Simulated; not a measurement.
# O4Zr2, a composed functional: a self-consistent calculation at fixed positions

Program: an electronic-structure code (development build), plane waves with its own PAW datasets. The cell is strained, with displaced atoms. It was generated, and needn't be a real material.

## Input

Lengths are in Å, energies in eV and positions fractional. Keys for the starting density, mixing and convergence are left out.

```yaml
crystal:
  lattice:
    - [3.68975943, 0.05326938, 0.00898541]
    - [0.05326938, 3.54786682, 0.01895622]
    - [0.0129637, 0.02734907, 5.41604698]
  atoms:
    - { symbol: O, position: [0.00753863, 0.49173776, 0.05474828] }
    - { symbol: O, position: [0.00866277, 0.51401561, 0.54098456] }
    - { symbol: O, position: [0.49623783, 0.00908522, 0.45436753] }
    - { symbol: O, position: [0.50079683, 0.99673463, 0.94297194] }
    - { symbol: Zr, position: [0.99950522, 0.99201702, 0.0051918] }
    - { symbol: Zr, position: [0.51441737, 0.50034371, 0.50175379] }
kpoints:
  mp_grid: { grid: [5, 5, 4], shift: [0.0, 0.0, 0.5] }
magnetization:
  spin_polarized: false
scf:
  occupations: { method: fermi_dirac, width: 0.0597 }
  lower_state_search: "off"
hamiltonian:
  pseudopotentials: { kind: paw }
  xc:
    exchange: { pbe: { weight: 1.0, kappa: 1.122, mu: 0.2678 } }
    correlation: pbe
basis:
  ecutwfc: 420
```

## Result

- Free energy: -10729.3275 eV per cell, -1788.2212 eV per atom (its zero depends on the PAW datasets)
- Energy extrapolated to zero smearing: -10729.3275 eV per cell
- Valence electrons: 48
- k-points at the start of the run: 50
- Spin: not polarised

Electrons near each atom are the smooth valence density's integral over a sphere (radii in Å: O 0.95, Zr 1.40). The spheres may overlap, only waves up to 11 Å⁻¹ are summed, and the values aren't ionic charges.

| Atom | Electrons |
|---|---|
| O 1 | 6.06 |
| O 2 | 5.96 |
| O 3 | 6.06 |
| O 4 | 5.93 |
| Zr 5 | 11.72 |
| Zr 6 | 11.82 |

Long-wave Fourier components of the smooth valence density, as its integral over the cell times exp(-iG·r), in electrons:

| h k l | d, Å | Re | Im |
|---|---|---|---|
| 0 0 1 | 5.416 | -0.30 | -0.26 |
| 1 0 0 | 3.688 | 0.02 | 0.06 |
| 0 1 0 | 3.547 | 0.00 | 0.36 |
| 1 0 1 | 3.055 | 12.0 | -1.33 |
| 1 0 -1 | 3.042 | 12.1 | 0.59 |
| 0 1 1 | 2.981 | 11.5 | 0.44 |
| 0 1 -1 | 2.953 | 11.9 | -0.41 |
| 0 0 2 | 2.708 | 24.9 | -0.17 |
| 1 1 0 | 2.595 | -6.73 | 0.45 |
| 1 -1 0 | 2.520 | -6.67 | -0.60 |
| 1 1 1 | 2.350 | 0.09 | -0.08 |
| 1 1 -1 | 2.330 | 0.22 | -0.08 |
| 1 -1 -1 | 2.288 | 0.16 | 1.02 |
| 1 -1 1 | 2.281 | 0.22 | 0.98 |

This state isn't known to be the ground state.
